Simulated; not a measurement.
# La8Pb4Zn20, r2SCAN: a self-consistent calculation at fixed positions

Program: an electronic-structure code (development build), plane waves with its own PAW datasets. The cell is a slab in vacuum. It was generated, and needn't be a real material.

## Input

Lengths are in Å, energies in eV and positions fractional. Keys for the starting density, mixing and convergence are left out.

```yaml
crystal:
  lattice:
    - [8.517989, 0.0, 0.0]
    - [-1.210097, 18.508619, 0.0]
    - [0.0, 0.0, 20.85205084]
  atoms:
    - { symbol: La, position: [0.451609, 0.469761, 0.44273346] }
    - { symbol: La, position: [0.527135, 0.940867, 0.54589372] }
    - { symbol: La, position: [0.639789, 0.207479, 0.48189001] }
    - { symbol: La, position: [0.708014, 0.695618, 0.58318903] }
    - { symbol: La, position: [0.018435, 0.116464, 0.41624461] }
    - { symbol: La, position: [0.082625, 0.590241, 0.5111864] }
    - { symbol: La, position: [0.030241, 0.348804, 0.46775698] }
    - { symbol: La, position: [0.10551, 0.827664, 0.56371491] }
    - { symbol: Pb, position: [0.169834, 0.976379, 0.47410592] }
    - { symbol: Pb, position: [0.235912, 0.439274, 0.57509957] }
    - { symbol: Pb, position: [0.920499, 0.726244, 0.44585171] }
    - { symbol: Pb, position: [0.977142, 0.210291, 0.55253443] }
    - { symbol: Zn, position: [0.662029, 0.045799, 0.44759104] }
    - { symbol: Zn, position: [0.727549, 0.517777, 0.54131311] }
    - { symbol: Zn, position: [0.390794, 0.312177, 0.41770224] }
    - { symbol: Zn, position: [0.462266, 0.776865, 0.51726371] }
    - { symbol: Zn, position: [0.420055, 0.6471, 0.49977275] }
    - { symbol: Zn, position: [0.492397, 0.122898, 0.58877868] }
    - { symbol: Zn, position: [0.638124, 0.91504, 0.41565517] }
    - { symbol: Zn, position: [0.724542, 0.390278, 0.51149651] }
    - { symbol: Zn, position: [0.340577, 0.084175, 0.48570778] }
    - { symbol: Zn, position: [0.437268, 0.56426, 0.57747924] }
    - { symbol: Zn, position: [0.799569, 0.303085, 0.59236624] }
    - { symbol: Zn, position: [0.74975, 0.836084, 0.49124476] }
    - { symbol: Zn, position: [0.708696, 0.616695, 0.44705308] }
    - { symbol: Zn, position: [0.799154, 0.079102, 0.55000325] }
    - { symbol: Zn, position: [0.338274, 0.86645, 0.4348097] }
    - { symbol: Zn, position: [0.397218, 0.333997, 0.53329348] }
    - { symbol: Zn, position: [0.803038, 0.480667, 0.40763377] }
    - { symbol: Zn, position: [0.872572, 0.954583, 0.51712167] }
    - { symbol: Zn, position: [0.207596, 0.734119, 0.42096844] }
    - { symbol: Zn, position: [0.287406, 0.204216, 0.5183047] }
kpoints:
  mp_grid: { grid: [2, 1, 1], shift: [0.5, 0.0, 0.0] }
magnetization:
  spin_polarized: false
scf:
  occupations: { method: fermi_dirac }
  lower_state_search: "off"
hamiltonian:
  pseudopotentials: { kind: paw }
  xc: r2scan
efield:
  axis: 3
  dipole_correction: true
basis:
  ecutwfc: 500
```

## Result

- Free energy: -164302.4935 eV per cell, -5134.4529 eV per atom (its zero depends on the PAW datasets)
- Energy extrapolated to zero smearing: -164302.0798 eV per cell
- Valence electrons: 384
- k-points at the start of the run: 1
- Spin: not polarised

Electrons near each atom are the smooth valence density's integral over a sphere (radii in Å: La 1.40, Pb 1.40, Zn 1.40). The spheres may overlap, only waves up to 11 Å⁻¹ are summed, and the values aren't ionic charges.

| Atom | Electrons |
|---|---|
| La 1 | 8.19 |
| La 2 | 8.22 |
| La 3 | 8.21 |
| La 4 | 8.18 |
| La 5 | 8.14 |
| La 6 | 8.11 |
| La 7 | 8.16 |
| La 8 | 8.10 |
| Pb 9 | 12.29 |
| Pb 10 | 12.14 |
| Pb 11 | 12.26 |
| Pb 12 | 12.27 |
| Zn 13 | 11.27 |
| Zn 14 | 11.16 |
| Zn 15 | 11.12 |
| Zn 16 | 11.27 |
| Zn 17 | 11.39 |
| Zn 18 | 11.03 |
| Zn 19 | 11.18 |
| Zn 20 | 11.32 |
| Zn 21 | 11.44 |
| Zn 22 | 11.25 |
| Zn 23 | 11.16 |
| Zn 24 | 11.39 |
| Zn 25 | 11.15 |
| Zn 26 | 11.22 |
| Zn 27 | 11.19 |
| Zn 28 | 11.28 |
| Zn 29 | 10.99 |
| Zn 30 | 11.31 |
| Zn 31 | 11.13 |
| Zn 32 | 11.29 |

Long-wave Fourier components of the smooth valence density, as its integral over the cell times exp(-iG·r), in electrons:

| h k l | d, Å | Re | Im |
|---|---|---|---|
| 0 0 1 | 20.852 | -355 | -1.22 |
| 0 1 0 | 18.509 | 4.87 | -2.74 |
| 0 1 1 | 13.842 | 7.75 | -5.35 |
| 0 1 -1 | 13.842 | -20.8 | 8.59 |
| 0 0 2 | 10.426 | 277 | 1.81 |
| 0 2 0 | 9.254 | 1.29 | 2.31 |
| 0 1 2 | 9.084 | -15.1 | 13.7 |
| 0 1 -2 | 9.084 | 36.6 | -11.4 |
| 1 0 0 | 8.500 | -35.2 | 21.3 |
| 0 2 1 | 8.459 | 6.98 | -5.75 |
| 0 2 -1 | 8.459 | -9.61 | 1.97 |
| 1 -1 0 | 7.923 | 10.8 | 1.13 |
| 1 0 1 | 7.871 | 30.5 | -22.4 |
| 1 0 -1 | 7.871 | 35.0 | -15.3 |

This state isn't known to be the ground state.
